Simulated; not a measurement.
# CrS3K, a composed functional: a self-consistent calculation at fixed positions

Program: an electronic-structure code (development build), plane waves with its own PAW datasets. The cell is a known structure type with other elements put in, at an estimated volume. It was generated, and needn't be a real material.

## Input

Lengths are in Å, energies in eV and positions fractional. Keys for the starting density, mixing and convergence are left out.

```yaml
crystal:
  lattice:
    - [4.601208, 0.0, 0.0]
    - [0.0, 4.601208, 0.0]
    - [0.0, 0.0, 4.601208]
  atoms:
    - { symbol: Cr, position: [0.5, 0.5, 0.5], spin: 3.0 }
    - { symbol: S, position: [0.5, 0.5, 0.0] }
    - { symbol: S, position: [0.0, 0.5, 0.5] }
    - { symbol: S, position: [0.5, 0.0, 0.5] }
    - { symbol: K, position: [0.0, 0.0, 0.0] }
kpoints:
  mp_grid: { grid: [4, 4, 4], shift: [0, 0, 0] }
magnetization:
  spin_polarized: true
scf:
  occupations: { method: fermi_dirac }
hamiltonian:
  pseudopotentials: { kind: paw }
  xc:
    exchange: hjs_pbesol
    correlation: pbesol
    exx: { coeff: 0.242, omega: 0.208 }
basis:
  ecutwfc: 420
```

## Result

- Free energy: -7552.0479 eV per cell, -1510.4096 eV per atom (its zero depends on the PAW datasets)
- Energy extrapolated to zero smearing: -7551.9990 eV per cell
- Valence electrons: 41
- k-points at the start of the run: 10
- Spin: collinear
- Total spin moment of the cell: about 1.3 μB

Electrons near each atom are the smooth valence density's integral over a sphere (radii in Å: Cr 1.40, S 1.32, K 1.40). The spheres may overlap, only waves up to 11 Å⁻¹ are summed, and the values aren't ionic charges. The spin moments are the program's own, from other spheres that don't overlap.

| Atom | Electrons | Spin moment, μB |
|---|---|---|
| Cr 1 | 13.74 | 2.50 |
| S 2 | 5.31 | -0.34 |
| S 3 | 5.31 | -0.34 |
| S 4 | 5.31 | -0.34 |
| K 5 | 7.88 | 0.00 |

Long-wave Fourier components of the smooth valence density, as its integral over the cell times exp(-iG·r), in electrons:

| h k l | d, Å | Re | Im |
|---|---|---|---|
| 0 0 1 | 4.601 | -8.91 | 0.00 |
| 0 1 0 | 4.601 | -8.91 | 0.00 |
| 1 0 0 | 4.601 | -8.91 | 0.00 |
| 0 1 1 | 3.253 | 12.2 | 0.00 |
| 0 1 -1 | 3.253 | 12.2 | 0.00 |
| 1 0 1 | 3.253 | 12.2 | 0.00 |
| 1 0 -1 | 3.253 | 12.2 | 0.00 |
| 1 1 0 | 3.253 | 12.2 | 0.00 |
| 1 -1 0 | 3.253 | 12.2 | 0.00 |
| 1 1 1 | 2.656 | 2.01 | 0.00 |
| 1 1 -1 | 2.656 | 2.01 | 0.00 |
| 1 -1 1 | 2.656 | 2.01 | 0.00 |
| 1 -1 -1 | 2.656 | 2.01 | 0.00 |
| 0 0 2 | 2.301 | 15.4 | 0.00 |

A later search on this cell and these settings reached a state 15 meV per atom lower, so the state above isn't the ground state.
